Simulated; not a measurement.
# TlCl, a composed functional: a self-consistent calculation at fixed positions

Program: an electronic-structure code (development build), plane waves with its own PAW datasets. The cell is a known structure type with other elements put in, then strained and with its atoms displaced. It was generated, and needn't be a real material.

## Input

Lengths are in Å, energies in eV and positions fractional. Keys for the starting density, mixing and convergence are left out.

```yaml
crystal:
  lattice:
    - [-0.038815, 2.96966, 2.938563]
    - [2.93803, -0.036843, 2.936591]
    - [2.946434, 2.976092, -0.045247]
  atoms:
    - { symbol: Tl, position: [0.033757, 0.057519, 0.968156] }
    - { symbol: Cl, position: [0.487441, 0.47327, 0.532489] }
kpoints:
  mp_grid: { grid: [3, 3, 3], shift: [0, 0, 0] }
magnetization:
  spin_polarized: false
scf:
  occupations: { method: fermi_dirac }
hamiltonian:
  pseudopotentials: { kind: paw }
  xc:
    exchange: pbe
    correlation: pbe
    exx: { coeff: 0.342, omega: 0.228 }
basis:
  ecutwfc: 420
```

## Result

The hybrid ran on the mesh above. Its free energy and density were then corrected to a 5×5×5 mesh, by adding the change that a PBE run showed between the two meshes.

- Free energy: -12530.7437 eV per cell, -6265.3718 eV per atom (its zero depends on the PAW datasets)
- Valence electrons: 20
- k-points at the start of the run: 14
- Spin: not polarised

Electrons near each atom are the smooth valence density's integral over a sphere (radii in Å: Tl 1.40, Cl 1.28). The spheres may overlap, only waves up to 11 Å⁻¹ are summed, and the values aren't ionic charges.

| Atom | Electrons |
|---|---|
| Tl 1 | 11.26 |
| Cl 2 | 6.29 |

Long-wave Fourier components of the smooth valence density, as its integral over the cell times exp(-iG·r), in electrons:

| h k l | d, Å | Re | Im |
|---|---|---|---|
| 0 0 1 | 3.454 | 3.66 | 2.39 |
| 1 0 0 | 3.444 | 3.56 | -1.97 |
| 0 1 0 | 3.440 | 3.28 | -3.46 |
| 1 1 1 | 3.384 | 3.16 | -2.99 |
| 1 0 1 | 2.991 | 10.5 | -0.54 |
| 0 1 1 | 2.961 | 10.3 | -1.23 |
| 1 1 0 | 2.960 | 9.18 | -2.78 |
| 0 1 -1 | 2.119 | 5.19 | -1.65 |
| 1 -1 0 | 2.115 | 5.90 | 0.49 |
| 1 0 -1 | 2.110 | 5.49 | -1.22 |
| 1 1 2 | 2.094 | 5.74 | -0.99 |
| 2 1 1 | 2.088 | 5.07 | -2.10 |
| 1 2 1 | 2.077 | 4.60 | -2.42 |
| 1 -1 1 | 1.810 | 2.10 | 1.35 |

This state isn't known to be the ground state.
